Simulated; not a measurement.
# CdSr2Se2O6, PBE: a self-consistent calculation at fixed positions

Program: an electronic-structure code (development build), plane waves with its own PAW datasets. The cell is a known structure type with other elements put in, then strained and with its atoms displaced. It was generated, and needn't be a real material.

## Input

Lengths are in Å, energies in eV and positions fractional. Keys for the starting density, mixing and convergence are left out.

```yaml
crystal:
  lattice:
    - [5.571267, -0.000823, -0.048029]
    - [-2.786346, 4.80408, 0.009077]
    - [-2.840631, 1.581968, 6.364029]
  atoms:
    - { symbol: Cd, position: [0.993037, 0.979716, 0.032265] }
    - { symbol: Sr, position: [0.782451, 0.1696, 0.404775] }
    - { symbol: Sr, position: [0.189936, 0.802109, 0.604758] }
    - { symbol: Se, position: [0.636399, 0.33453, 0.922533] }
    - { symbol: Se, position: [0.392747, 0.658649, 0.092652] }
    - { symbol: O, position: [0.74147, 0.259244, 0.76372] }
    - { symbol: O, position: [0.775413, 0.723447, 0.767643] }
    - { symbol: O, position: [0.289678, 0.269635, 0.76751] }
    - { symbol: O, position: [0.265996, 0.752654, 0.234316] }
    - { symbol: O, position: [0.750978, 0.771382, 0.177969] }
    - { symbol: O, position: [0.254891, 0.283131, 0.21566] }
kpoints:
  mp_grid: { grid: [4, 4, 3], shift: [0.0, 0.5, 0.5] }
magnetization:
  spin_polarized: false
scf:
  occupations: { method: fermi_dirac }
  lower_state_search: "off"
hamiltonian:
  pseudopotentials: { kind: paw }
  xc: pbe
basis:
  ecutwfc: 420
```

## Result

- Free energy: -29680.1705 eV per cell, -2698.1973 eV per atom (its zero depends on the PAW datasets)
- Energy extrapolated to zero smearing: -29680.1246 eV per cell
- Valence electrons: 108
- k-points at the start of the run: 24
- Spin: not polarised

Electrons near each atom are the smooth valence density's integral over a sphere (radii in Å: Cd 1.40, Sr 1.40, Se 1.40, O 0.95). The spheres may overlap, only waves up to 11 Å⁻¹ are summed, and the values aren't ionic charges.

| Atom | Electrons |
|---|---|
| Cd 1 | 19.69 |
| Sr 2 | 7.98 |
| Sr 3 | 7.99 |
| Se 4 | 16.36 |
| Se 5 | 16.55 |
| O 6 | 5.73 |
| O 7 | 5.62 |
| O 8 | 5.71 |
| O 9 | 5.71 |
| O 10 | 6.06 |
| O 11 | 5.71 |

Long-wave Fourier components of the smooth valence density, as its integral over the cell times exp(-iG·r), in electrons:

| h k l | d, Å | Re | Im |
|---|---|---|---|
| 0 0 1 | 6.344 | 35.4 | -3.57 |
| 1 -1 -1 | 4.686 | 0.38 | 2.88 |
| 0 1 0 | 4.664 | 6.02 | 2.32 |
| 1 0 0 | 4.651 | 0.08 | 2.91 |
| 1 0 -1 | 4.330 | 9.51 | 4.25 |
| 1 -1 0 | 4.279 | 11.0 | -1.64 |
| 0 1 1 | 4.278 | 14.6 | -2.11 |
| 1 -1 -2 | 3.406 | -12.5 | 9.85 |
| 0 1 -1 | 3.391 | -13.3 | 6.01 |
| 1 0 1 | 3.356 | -14.3 | 2.03 |
| 0 0 2 | 3.172 | 1.26 | -10.4 |
| 1 0 -2 | 3.014 | 27.5 | 8.35 |
| 0 1 2 | 2.974 | 37.3 | -3.31 |
| 1 -1 1 | 2.970 | 35.2 | -4.50 |

This state isn't known to be the ground state.
